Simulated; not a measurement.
# Pd4Te8, PBE: a self-consistent calculation at fixed positions

Program: an electronic-structure code (development build), plane waves with its own PAW datasets. The cell is a slab in vacuum. It was generated, and needn't be a real material.

## Input

Lengths are in Å, energies in eV and positions fractional. Keys for the starting density, mixing and convergence are left out.

```yaml
crystal:
  lattice:
    - [5.100357, 0.0, 0.0]
    - [0.118204, -4.029015, 0.0]
    - [0.0, 0.0, 27.39970719]
  atoms:
    - { symbol: Pd, position: [0.98194, 0.267729, 0.31898269] }
    - { symbol: Pd, position: [0.026395, 0.762577, 0.44240984] }
    - { symbol: Pd, position: [0.032256, 0.334723, 0.56916583] }
    - { symbol: Pd, position: [0.002802, 0.818932, 0.68228531] }
    - { symbol: Te, position: [0.266187, 0.776251, 0.35577669] }
    - { symbol: Te, position: [0.245725, 0.314044, 0.48361148] }
    - { symbol: Te, position: [0.293925, 0.850334, 0.59756075] }
    - { symbol: Te, position: [0.242023, 0.475806, 0.7257704] }
    - { symbol: Te, position: [0.76819, 0.769571, 0.2742296] }
    - { symbol: Te, position: [0.780689, 0.320933, 0.40015756] }
    - { symbol: Te, position: [0.737161, 0.827521, 0.52069409] }
    - { symbol: Te, position: [0.760487, 0.345913, 0.63772581] }
kpoints:
  mp_grid: { grid: [4, 5, 1], shift: [0.0, 0.0, 0.0] }
magnetization:
  spin_polarized: false
scf:
  occupations: { method: fermi_dirac }
hamiltonian:
  pseudopotentials: { kind: paw }
  xc: pbe
basis:
  ecutwfc: 420
efield:
  axis: 3
  dipole_correction: true
  amplitude: 0.054
```

## Result

- Free energy: -83729.7156 eV per cell, -6977.4763 eV per atom (its zero depends on the PAW datasets)
- Energy extrapolated to zero smearing: -83729.6037 eV per cell
- Valence electrons: 200
- k-points at the start of the run: 11
- Spin: not polarised

Electrons near each atom are the smooth valence density's integral over a sphere (radii in Å: Pd 1.40, Te 1.40). The spheres may overlap, only waves up to 11 Å⁻¹ are summed, and the values aren't ionic charges.

| Atom | Electrons |
|---|---|
| Pd 1 | 17.55 |
| Pd 2 | 17.74 |
| Pd 3 | 17.81 |
| Pd 4 | 17.68 |
| Te 5 | 14.08 |
| Te 6 | 14.26 |
| Te 7 | 14.18 |
| Te 8 | 14.30 |
| Te 9 | 14.07 |
| Te 10 | 14.21 |
| Te 11 | 14.09 |
| Te 12 | 14.28 |

Long-wave Fourier components of the smooth valence density, as its integral over the cell times exp(-iG·r), in electrons:

| h k l | d, Å | Re | Im |
|---|---|---|---|
| 0 0 1 | 27.400 | -130 | 1.08 |
| 0 0 2 | 13.700 | 5.95 | -2.53 |
| 0 0 3 | 9.133 | 40.3 | 3.91 |
| 0 0 4 | 6.850 | -5.30 | -3.91 |
| 0 0 5 | 5.480 | -20.3 | 1.38 |
| 1 0 0 | 5.098 | 60.4 | -3.92 |
| 1 0 1 | 5.012 | -19.4 | 2.42 |
| 1 0 -1 | 5.012 | -57.8 | 5.71 |
| 1 0 2 | 4.778 | -4.33 | -1.46 |
| 1 0 -2 | 4.778 | 0.64 | -6.81 |
| 0 0 6 | 4.567 | 0.91 | 3.36 |
| 1 0 3 | 4.452 | -0.26 | -0.07 |
| 1 0 -3 | 4.452 | 36.8 | 7.05 |
| 1 0 4 | 4.090 | -0.44 | 2.58 |

This state isn't known to be the ground state.
